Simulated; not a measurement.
# O4Tb2, r2SCAN: a self-consistent calculation at fixed positions

Program: an electronic-structure code (development build), plane waves with its own PAW datasets. The cell is a known structure type with other elements put in, then strained and with its atoms displaced. It was generated, and needn't be a real material.

## Input

Lengths are in Å, energies in eV and positions fractional. Keys for the starting density, mixing and convergence are left out.

```yaml
crystal:
  lattice:
    - [5.132735, -0.128945, -0.048484]
    - [-0.128945, 4.923797, -0.066977]
    - [-0.03429, -0.047369, 3.611818]
  atoms:
    - { symbol: O, position: [0.313951, 0.311149, 0.964259] }
    - { symbol: O, position: [0.172766, 0.810006, 0.519332] }
    - { symbol: O, position: [0.691493, 0.70658, 0.987946] }
    - { symbol: O, position: [0.803471, 0.197332, 0.520681] }
    - { symbol: Tb, position: [0.993632, 0.01143, 0.028931] }
    - { symbol: Tb, position: [0.501543, 0.507114, 0.485437] }
kpoints:
  mp_grid: { grid: [4, 4, 5], shift: [0.0, 0.5, 0.0] }
magnetization:
  spin_polarized: false
scf:
  occupations: { method: fermi_dirac }
  lower_state_search: standard
hamiltonian:
  pseudopotentials: { kind: paw }
  xc: r2scan
basis:
  ecutwfc: 500
```

## Result

- Free energy: -22182.8093 eV per cell, -3697.1349 eV per atom (its zero depends on the PAW datasets)
- Energy extrapolated to zero smearing: -22182.6682 eV per cell
- Valence electrons: 62
- k-points at the start of the run: 40
- Spin: not polarised

Electrons near each atom are the smooth valence density's integral over a sphere (radii in Å: O 0.95, Tb 1.40). The spheres may overlap, only waves up to 11 Å⁻¹ are summed, and the values aren't ionic charges.

| Atom | Electrons |
|---|---|
| O 1 | 5.65 |
| O 2 | 5.60 |
| O 3 | 5.67 |
| O 4 | 5.62 |
| Tb 5 | 16.98 |
| Tb 6 | 16.87 |

Long-wave Fourier components of the smooth valence density, as its integral over the cell times exp(-iG·r), in electrons:

| h k l | d, Å | Re | Im |
|---|---|---|---|
| 1 0 0 | 5.127 | 0.26 | 1.17 |
| 0 1 0 | 4.918 | 0.26 | -0.30 |
| 1 -1 0 | 3.644 | 28.9 | 1.60 |
| 0 0 1 | 3.610 | -0.21 | -0.76 |
| 1 1 0 | 3.461 | 27.7 | -0.04 |
| 1 0 -1 | 2.980 | 15.1 | 1.30 |
| 0 1 -1 | 2.949 | 15.9 | 0.11 |
| 1 0 1 | 2.925 | 16.1 | -0.87 |
| 0 1 1 | 2.873 | 16.7 | -2.02 |
| 1 -1 1 | 2.573 | 13.8 | -0.65 |
| 2 0 0 | 2.563 | 9.06 | 0.00 |
| 1 -1 -1 | 2.557 | 13.2 | 3.91 |
| 1 1 -1 | 2.540 | -13.4 | 2.83 |
| 0 2 0 | 2.459 | 7.44 | -1.33 |

This state isn't known to be the ground state.
